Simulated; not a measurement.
# CoBr2, r2SCAN: a self-consistent calculation at fixed positions

Program: an electronic-structure code (development build), plane waves with its own PAW datasets. The cell is strained, with displaced atoms. It was generated, and needn't be a real material.

## Input

Lengths are in Å, energies in eV and positions fractional. Keys for the starting density, mixing and convergence are left out.

```yaml
crystal:
  lattice:
    - [1.852382, 3.022165, 0.005367]
    - [-2.036293, 3.128346, -0.03651]
    - [0.069297, -0.029754, 6.243819]
  atoms:
    - { symbol: Co, position: [0.950563, 0.002889, 0.03449] }
    - { symbol: Br, position: [0.319231, 0.404679, 0.300798] }
    - { symbol: Br, position: [0.67544, 0.671936, 0.741528] }
kpoints:
  mp_grid: { grid: [6, 5, 3], shift: [0.5, 0.0, 0.5] }
magnetization:
  spin_polarized: false
scf:
  occupations: { method: cold, width: 0.0282 }
  lower_state_search: "off"
hamiltonian:
  pseudopotentials: { kind: paw }
  xc: r2scan
basis:
  ecutwfc: 500
```

## Result

- Free energy: -10716.6277 eV per cell, -3572.2092 eV per atom (its zero depends on the PAW datasets)
- Energy extrapolated to zero smearing: -10716.6277 eV per cell
- Valence electrons: 31
- k-points at the start of the run: 45
- Spin: not polarised

Electrons near each atom are the smooth valence density's integral over a sphere (radii in Å: Co 1.39, Br 1.40). The spheres may overlap, only waves up to 11 Å⁻¹ are summed, and the values aren't ionic charges.

| Atom | Electrons |
|---|---|
| Co 1 | 15.91 |
| Br 2 | 6.01 |
| Br 3 | 6.00 |

Long-wave Fourier components of the smooth valence density, as the integral over the cell of the density times exp(-iG·r), in electrons:

| h k l | d, Å | Re | Im |
|---|---|---|---|
| 0 0 1 | 6.242 | 13.1 | -3.05 |
| 0 1 0 | 3.370 | 8.74 | 0.86 |
| 1 0 0 | 3.201 | 9.50 | 3.90 |
| 0 0 2 | 3.121 | 6.02 | -3.87 |
| 1 1 0 | 3.071 | 9.90 | 4.16 |
| 0 1 -1 | 2.995 | 17.0 | 1.97 |
| 0 1 1 | 2.937 | 8.91 | -1.63 |
| 1 0 1 | 2.864 | 8.01 | 1.66 |
| 1 0 -1 | 2.833 | 15.3 | 6.85 |
| 1 1 -1 | 2.766 | 6.45 | 6.28 |
| 1 1 1 | 2.746 | 16.2 | -0.68 |
| 0 1 -2 | 2.317 | 10.9 | 4.41 |
| 0 1 2 | 2.264 | 11.6 | -5.79 |
| 1 0 2 | 2.249 | 12.3 | -1.76 |

This state isn't known to be the ground state. Spin polarisation was switched off, and a magnetic state may lie much lower.
